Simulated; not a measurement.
# Ba2Rh2F8, r2SCAN: a self-consistent calculation at fixed positions

Program: an electronic-structure code (development build), plane waves with its own PAW datasets. The cell is a known structure type with other elements put in, at an estimated volume. It was generated, and needn't be a real material.

## Input

Lengths are in Å, energies in eV and positions fractional. Keys for the starting density, mixing and convergence are left out.

```yaml
crystal:
  lattice:
    - [4.247459, 0.0, 0.0]
    - [2.12373, -7.39994, 0.0]
    - [0.0, 0.0, -5.931186]
  atoms:
    - { symbol: Ba, position: [0.14581, 0.70838, 0.24417] }
    - { symbol: Ba, position: [0.85419, 0.29162, 0.74417] }
    - { symbol: Rh, position: [0.41216, 0.17568, 0.2805] }
    - { symbol: Rh, position: [0.58784, 0.82432, 0.7805] }
    - { symbol: F, position: [0.302, 0.396, 0.4826] }
    - { symbol: F, position: [0.698, 0.604, 0.9826] }
    - { symbol: F, position: [0.3329, 0.3342, 0.0107] }
    - { symbol: F, position: [0.6671, 0.6658, 0.5107] }
    - { symbol: F, position: [0.5243, 0.9514, 0.0939] }
    - { symbol: F, position: [0.4757, 0.0486, 0.5939] }
    - { symbol: F, position: [0.9202, 0.1596, 0.2853] }
    - { symbol: F, position: [0.0798, 0.8404, 0.7853] }
kpoints:
  mp_grid: { grid: [5, 3, 3], shift: [0.5, 0.5, 0.0] }
magnetization:
  spin_polarized: false
scf:
  occupations: { method: fermi_dirac }
  lower_state_search: "off"
hamiltonian:
  pseudopotentials: { kind: paw }
  xc: r2scan
basis:
  ecutwfc: 500
```

## Result

- Free energy: -31246.9374 eV per cell, -2603.9115 eV per atom (its zero depends on the PAW datasets)
- Energy extrapolated to zero smearing: -31246.8830 eV per cell
- Valence electrons: 110
- k-points at the start of the run: 16
- Spin: not polarised

Electrons near each atom are the smooth valence density's integral over a sphere (radii in Å: Ba 1.40, Rh 1.40, F 0.96). The spheres may overlap, only waves up to 11 Å⁻¹ are summed, and the values aren't ionic charges.

| Atom | Electrons |
|---|---|
| Ba 1 | 7.30 |
| Ba 2 | 7.30 |
| Rh 3 | 16.44 |
| Rh 4 | 16.44 |
| F 5 | 6.75 |
| F 6 | 6.75 |
| F 7 | 6.76 |
| F 8 | 6.76 |
| F 9 | 6.77 |
| F 10 | 6.77 |
| F 11 | 6.72 |
| F 12 | 6.72 |

Long-wave Fourier components of the smooth valence density, as its integral over the cell times exp(-iG·r), in electrons:

| h k l | d, Å | Re | Im |
|---|---|---|---|
| 0 1 0 | 7.400 | 12.4 | 0.00 |
| 0 1 1 | 4.628 | -22.5 | 7.37 |
| 0 1 -1 | 4.628 | 22.5 | 7.37 |
| 1 0 0 | 4.083 | -27.0 | 0.00 |
| 1 1 0 | 4.083 | -27.0 | 0.00 |
| 0 2 0 | 3.700 | -20.8 | 0.00 |
| 1 0 1 | 3.363 | -13.9 | 3.19 |
| 1 0 -1 | 3.363 | 13.9 | 3.19 |
| 1 1 1 | 3.363 | 13.9 | -3.19 |
| 1 1 -1 | 3.363 | -13.9 | -3.19 |
| 1 2 0 | 3.219 | 6.25 | 0.00 |
| 1 -1 0 | 3.219 | 6.25 | 0.00 |
| 0 2 1 | 3.139 | -25.7 | 9.91 |
| 0 2 -1 | 3.139 | 25.7 | 9.91 |

This state isn't known to be the ground state.
